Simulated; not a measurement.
# Lu2P2O8, r2SCAN: a self-consistent calculation at fixed positions

Program: an electronic-structure code (development build), plane waves with its own PAW datasets. The cell is disordered. It was generated, and needn't be a real material.

## Input

Lengths are in Å, energies in eV and positions fractional. Keys for the starting density, mixing and convergence are left out.

```yaml
crystal:
  lattice:
    - [5.251355, 0.314541, -0.107783]
    - [-0.691417, 5.170434, 0.093991]
    - [0.516398, 0.275829, 5.605758]
  atoms:
    - { symbol: Lu, position: [0.11949, 0.197731, 0.040432] }
    - { symbol: Lu, position: [0.61492, 0.912898, 0.763554] }
    - { symbol: P, position: [0.639769, 0.409076, 0.98977] }
    - { symbol: P, position: [0.041009, 0.250203, 0.542144] }
    - { symbol: O, position: [0.994262, 0.671213, 0.118483] }
    - { symbol: O, position: [0.367069, 0.467709, 0.381262] }
    - { symbol: O, position: [0.853604, 0.866164, 0.345091] }
    - { symbol: O, position: [0.083479, 0.644282, 0.438183] }
    - { symbol: O, position: [0.638136, 0.105729, 0.253059] }
    - { symbol: O, position: [0.711185, 0.540901, 0.326371] }
    - { symbol: O, position: [0.327158, 0.989887, 0.407983] }
    - { symbol: O, position: [0.950383, 0.55757, 0.750657] }
kpoints:
  mp_grid: { grid: [4, 4, 3], shift: [0.0, 0.5, 0.0] }
magnetization:
  spin_polarized: false
scf:
  occupations: { method: fermi_dirac, width: 0.1072 }
  lower_state_search: "off"
hamiltonian:
  pseudopotentials: { kind: paw }
  xc: r2scan
basis:
  ecutwfc: 500
```

## Result

- Free energy: -35528.2946 eV per cell, -2960.6912 eV per atom (its zero depends on the PAW datasets)
- Energy extrapolated to zero smearing: -35528.1800 eV per cell
- Valence electrons: 108
- k-points at the start of the run: 24
- Spin: not polarised

Electrons near each atom are the smooth valence density's integral over a sphere (radii in Å: Lu 1.40, P 1.39, O 0.95). The spheres may overlap, only waves up to 11 Å⁻¹ are summed, and the values aren't ionic charges.

| Atom | Electrons |
|---|---|
| Lu 1 | 22.71 |
| Lu 2 | 22.60 |
| P 3 | 4.52 |
| P 4 | 4.44 |
| O 5 | 5.44 |
| O 6 | 5.42 |
| O 7 | 5.44 |
| O 8 | 5.38 |
| O 9 | 5.43 |
| O 10 | 5.40 |
| O 11 | 5.42 |
| O 12 | 5.51 |

Long-wave Fourier components of the smooth valence density, as its integral over the cell times exp(-iG·r), in electrons:

| h k l | d, Å | Re | Im |
|---|---|---|---|
| 0 0 1 | 5.611 | 7.76 | -4.51 |
| 1 0 0 | 5.232 | 8.26 | 5.29 |
| 0 1 0 | 5.194 | 14.0 | -2.35 |
| 1 0 1 | 3.985 | -0.69 | -17.1 |
| 0 1 1 | 3.931 | -4.71 | -7.33 |
| 1 -1 0 | 3.838 | 5.47 | 13.9 |
| 0 1 -1 | 3.702 | 16.2 | -28.8 |
| 1 0 -1 | 3.685 | 23.4 | 7.32 |
| 1 1 0 | 3.550 | -32.7 | -3.23 |
| 1 -1 1 | 3.187 | -5.39 | -4.53 |
| 1 -1 -1 | 3.149 | 30.4 | 19.1 |
| 1 1 1 | 3.137 | -5.25 | -32.8 |
| 1 1 -1 | 2.880 | -8.62 | 2.53 |
| 0 0 2 | 2.805 | -6.13 | 8.45 |

This state isn't known to be the ground state.
